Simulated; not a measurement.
# Rh2Cr4S7, PBE: a self-consistent calculation at fixed positions

Program: an electronic-structure code (development build), plane waves with its own PAW datasets. The cell is a crystal's, with a point defect. It was generated, and needn't be a real material.

## Input

Lengths are in Å, energies in eV and positions fractional. Keys for the starting density, mixing and convergence are left out.

```yaml
crystal:
  lattice:
    - [0.032842, 5.067029, 5.34864]
    - [4.88121, 0.001122, 5.38036]
    - [4.753354, 4.970892, 0.128979]
  atoms:
    - { symbol: Rh, position: [0.021354, 0.962302, 0.001485] }
    - { symbol: Rh, position: [0.213613, 0.258592, 0.245769] }
    - { symbol: Cr, position: [0.657572, 0.577168, 0.615823] }
    - { symbol: Cr, position: [0.150762, 0.585088, 0.623085] }
    - { symbol: Cr, position: [0.619342, 0.621953, 0.151325] }
    - { symbol: Cr, position: [0.618988, 0.113597, 0.631545] }
    - { symbol: S, position: [0.37477, 0.362554, 0.405744] }
    - { symbol: S, position: [0.415941, 0.856695, 0.877035] }
    - { symbol: S, position: [0.397468, 0.389332, 0.837345] }
    - { symbol: S, position: [0.826074, 0.397296, 0.886028] }
    - { symbol: S, position: [0.804517, 0.387633, 0.406513] }
    - { symbol: S, position: [0.342555, 0.845233, 0.401212] }
    - { symbol: S, position: [0.859893, 0.877683, 0.409447] }
kpoints:
  mp_grid: { grid: [3, 3, 3], shift: [0.0, 0.0, 0.0] }
magnetization:
  spin_polarized: false
scf:
  occupations: { method: fermi_dirac }
  lower_state_search: "off"
hamiltonian:
  pseudopotentials: { kind: paw }
  xc: pbe
basis:
  ecutwfc: 420
```

## Result

- Free energy: -32630.7042 eV per cell, -2510.0542 eV per atom (its zero depends on the PAW datasets)
- Energy extrapolated to zero smearing: -32630.3700 eV per cell
- Valence electrons: 132
- k-points at the start of the run: 14
- Spin: not polarised

Electrons near each atom are the smooth valence density's integral over a sphere (radii in Å: Rh 1.40, Cr 1.40, S 1.32). The spheres may overlap, only waves up to 11 Å⁻¹ are summed, and the values aren't ionic charges.

| Atom | Electrons |
|---|---|
| Rh 1 | 16.06 |
| Rh 2 | 16.14 |
| Cr 3 | 13.85 |
| Cr 4 | 13.45 |
| Cr 5 | 13.47 |
| Cr 6 | 13.50 |
| S 7 | 5.45 |
| S 8 | 5.38 |
| S 9 | 5.50 |
| S 10 | 5.36 |
| S 11 | 5.88 |
| S 12 | 5.36 |
| S 13 | 5.43 |

Long-wave Fourier components of the smooth valence density, as its integral over the cell times exp(-iG·r), in electrons:

| h k l | d, Å | Re | Im |
|---|---|---|---|
| 0 1 0 | 5.870 | -12.6 | -0.55 |
| 1 1 1 | 5.861 | -5.32 | -6.58 |
| 1 0 0 | 5.817 | -6.75 | 0.34 |
| 0 0 1 | 5.670 | -10.3 | 0.69 |
| 1 1 0 | 5.297 | 3.42 | -5.17 |
| 1 0 1 | 5.017 | 1.25 | -10.2 |
| 0 1 1 | 4.798 | 8.26 | 0.16 |
| 2 1 1 | 3.678 | 27.2 | 8.15 |
| 1 2 1 | 3.615 | 27.7 | 0.50 |
| 0 1 -1 | 3.608 | 20.5 | 5.15 |
| 1 -1 0 | 3.502 | 19.8 | -3.30 |
| 1 0 -1 | 3.501 | 20.9 | 0.88 |
| 1 1 2 | 3.434 | 27.4 | 6.70 |
| 2 2 1 | 3.188 | 32.0 | -12.9 |

This state isn't known to be the ground state.
